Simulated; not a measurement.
# Rb2F2, PBE: a self-consistent calculation at fixed positions

Program: an electronic-structure code (development build), plane waves with its own PAW datasets. The cell is strained, with displaced atoms. It was generated, and needn't be a real material.

## Input

Lengths are in Å, energies in eV and positions fractional. Keys for the starting density, mixing and convergence are left out.

```yaml
crystal:
  lattice:
    - [-2.865935, 5.787205, 2.976036]
    - [2.722675, 0.099799, 2.633179]
    - [2.834603, 2.884001, -0.012129]
  atoms:
    - { symbol: Rb, position: [0.982645, 0.005022, 0.985345] }
    - { symbol: Rb, position: [0.482202, 0.448779, 0.058389] }
    - { symbol: F, position: [0.248816, 0.744525, 0.509306] }
    - { symbol: F, position: [0.733199, 0.266905, 0.504107] }
kpoints:
  mp_grid: { grid: [3, 6, 6], shift: [0.0, 0.0, 0.5] }
magnetization:
  spin_polarized: false
scf:
  occupations: { method: fermi_dirac }
  lower_state_search: "off"
hamiltonian:
  pseudopotentials: { kind: paw }
  xc: pbe
basis:
  ecutwfc: 420
```

## Result

- Free energy: -8156.3364 eV per cell, -2039.0841 eV per atom (its zero depends on the PAW datasets)
- Energy extrapolated to zero smearing: -8156.3364 eV per cell
- Valence electrons: 32
- k-points at the start of the run: 54
- Spin: not polarised

Electrons near each atom are the smooth valence density's integral over a sphere (radii in Å: Rb 1.40, F 0.96). The spheres may overlap, only waves up to 11 Å⁻¹ are summed, and the values aren't ionic charges.

| Atom | Electrons |
|---|---|
| Rb 1 | 7.49 |
| Rb 2 | 7.51 |
| F 3 | 6.69 |
| F 4 | 6.68 |

Long-wave Fourier components of the smooth valence density, as the integral over the cell of the density times exp(-iG·r), in electrons:

| h k l | d, Å | Re | Im |
|---|---|---|---|
| 1 0 0 | 6.701 | -0.70 | -0.06 |
| 1 0 1 | 3.409 | 0.83 | 2.20 |
| 0 1 1 | 3.353 | 0.63 | 0.45 |
| 2 0 0 | 3.351 | -2.38 | 0.76 |
| 0 0 1 | 3.255 | -2.72 | -0.73 |
| 1 1 1 | 3.233 | -2.51 | 1.32 |
| 0 1 0 | 3.193 | -0.59 | -1.54 |
| 1 -1 0 | 3.082 | -2.65 | -1.33 |
| 2 0 1 | 2.860 | 18.5 | 1.41 |
| 1 -1 -1 | 2.809 | 18.3 | 2.22 |
| 1 1 0 | 2.717 | 17.5 | 2.03 |
| 2 1 1 | 2.608 | 0.36 | 0.35 |
| 1 0 -1 | 2.606 | 0.70 | -1.47 |
| 2 -1 0 | 2.524 | 1.55 | 1.35 |

This state isn't known to be the ground state.
